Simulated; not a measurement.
# LaRu2Si2, PBE with spin-orbit coupling: a self-consistent calculation at fixed positions

Program: an electronic-structure code (development build), plane waves with its own PAW datasets. The cell is strained, with displaced atoms. It was generated, and needn't be a real material.

## Input

Lengths are in Å, energies in eV and positions fractional. Keys for the starting density, mixing and convergence are left out.

```yaml
crystal:
  lattice:
    - [-0.147283, 4.31916, -0.056711]
    - [4.12793, -0.147283, 0.103973]
    - [1.867729, 2.152806, -4.854533]
  atoms:
    - { symbol: La, position: [0.981186, 0.97747, 0.013079] }
    - { symbol: Ru, position: [0.787617, 0.250985, 0.477099], spin: 2, spin_axis: [0.33178, 0.38243, -0.86236] }
    - { symbol: Ru, position: [0.27317, 0.768933, 0.508815], spin: 2, spin_axis: [0.33178, 0.38243, -0.86236] }
    - { symbol: Si, position: [0.353613, 0.35964, 0.281144] }
    - { symbol: Si, position: [0.651143, 0.629529, 0.751597] }
kpoints:
  mp_grid: { grid: [5, 5, 4], shift: [0.5, 0.0, 0.0] }
magnetization:
  noncollinear: true
  spin_orbit: true
scf:
  occupations: { method: fermi_dirac }
hamiltonian:
  pseudopotentials: { kind: paw_fr }
  xc: pbe
basis:
  ecutwfc: 420
```

## Result

- Free energy: -19291.2140 eV per cell, -3858.2428 eV per atom (its zero depends on the PAW datasets)
- Energy extrapolated to zero smearing: -19291.1693 eV per cell
- Valence electrons: 51
- k-points at the start of the run: 100
- Spin: spinor wavefunctions, with every site's spin moment under 0.01 μB

Electrons near each atom are the smooth valence density's integral over a sphere (radii in Å: La 1.40, Ru 1.40, Si 1.40). The spheres may overlap, only waves up to 11 Å⁻¹ are summed, and the values aren't ionic charges.

| Atom | Electrons |
|---|---|
| La 1 | 8.30 |
| Ru 2 | 15.47 |
| Ru 3 | 15.45 |
| Si 4 | 4.11 |
| Si 5 | 3.73 |

Long-wave Fourier components of the smooth valence density, as its integral over the cell times exp(-iG·r), in electrons:

| h k l | d, Å | Re | Im |
|---|---|---|---|
| 0 0 1 | 4.872 | -19.4 | -1.73 |
| 1 0 1 | 3.978 | 4.32 | 0.39 |
| 1 0 0 | 3.907 | 4.63 | 0.53 |
| 0 1 0 | 3.861 | 4.55 | 0.65 |
| 0 1 1 | 3.727 | -0.48 | 0.58 |
| 1 -1 0 | 3.085 | -13.1 | 2.35 |
| 1 1 1 | 2.880 | -12.6 | 4.37 |
| 1 -1 1 | 2.672 | 20.3 | -1.80 |
| 1 0 2 | 2.625 | 1.53 | -0.09 |
| 0 1 -1 | 2.613 | 4.79 | 0.75 |
| 1 0 -1 | 2.564 | 1.63 | 1.24 |
| 1 -1 -1 | 2.545 | 18.3 | -2.60 |
| 1 1 0 | 2.499 | 17.8 | -3.32 |
| 0 1 2 | 2.491 | 7.58 | -0.09 |

This state isn't known to be the ground state.
